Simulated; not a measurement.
# CaAl2Ge2, PBEsol: a self-consistent calculation at fixed positions

Program: an electronic-structure code (development build), plane waves with its own PAW datasets. The cell is a known structure type with other elements put in, then strained and with its atoms displaced. It was generated, and needn't be a real material.

## Input

Lengths are in Å, energies in eV and positions fractional. Keys for the starting density, mixing and convergence are left out.

```yaml
crystal:
  lattice:
    - [2.135646, 3.637523, -0.014082]
    - [-2.125475, 3.631651, -0.045067]
    - [0.053605, -0.059079, 7.276258]
  atoms:
    - { symbol: Ca, position: [0.995454, 0.970634, 0.003251] }
    - { symbol: Al, position: [0.304893, 0.371018, 0.63916] }
    - { symbol: Al, position: [0.677354, 0.649947, 0.357929] }
    - { symbol: Ge, position: [0.308504, 0.303825, 0.269667] }
    - { symbol: Ge, position: [0.681486, 0.662772, 0.747137] }
kpoints:
  mp_grid: { grid: [5, 5, 3], shift: [0.5, 0.5, 0.5] }
magnetization:
  spin_polarized: false
scf:
  occupations: { method: fermi_dirac, width: 0.0449 }
  lower_state_search: "off"
hamiltonian:
  pseudopotentials: { kind: paw }
  xc: pbesol
basis:
  ecutwfc: 420
```

## Result

- Free energy: -11351.5363 eV per cell, -2270.3073 eV per atom (its zero depends on the PAW datasets)
- Energy extrapolated to zero smearing: -11351.5350 eV per cell
- Valence electrons: 44
- k-points at the start of the run: 38
- Spin: not polarised

Electrons near each atom are the smooth valence density's integral over a sphere (radii in Å: Ca 1.40, Al 1.40, Ge 1.40). The spheres may overlap, only waves up to 11 Å⁻¹ are summed, and the values aren't ionic charges.

| Atom | Electrons |
|---|---|
| Ca 1 | 8.45 |
| Al 2 | 2.04 |
| Al 3 | 2.04 |
| Ge 4 | 13.17 |
| Ge 5 | 13.12 |

Long-wave Fourier components of the smooth valence density, as its integral over the cell times exp(-iG·r), in electrons:

| h k l | d, Å | Re | Im |
|---|---|---|---|
| 0 0 1 | 7.275 | 4.05 | -0.09 |
| 1 0 0 | 3.680 | -2.65 | -0.12 |
| 0 1 0 | 3.671 | -4.04 | 0.29 |
| 0 0 2 | 3.638 | -15.1 | 1.98 |
| 1 1 0 | 3.634 | -8.74 | -0.58 |
| 0 1 -1 | 3.305 | 24.5 | 4.26 |
| 1 0 1 | 3.290 | -11.0 | 0.53 |
| 1 0 -1 | 3.278 | 24.6 | 1.89 |
| 1 1 -1 | 3.272 | -6.87 | -1.31 |
| 0 1 1 | 3.250 | -10.6 | 0.00 |
| 1 1 1 | 3.230 | 21.2 | 2.48 |
| 0 1 -2 | 2.611 | 10.3 | 2.16 |
| 1 0 2 | 2.593 | 13.7 | -0.76 |
| 1 1 -2 | 2.592 | 17.6 | 4.50 |

This state isn't known to be the ground state.
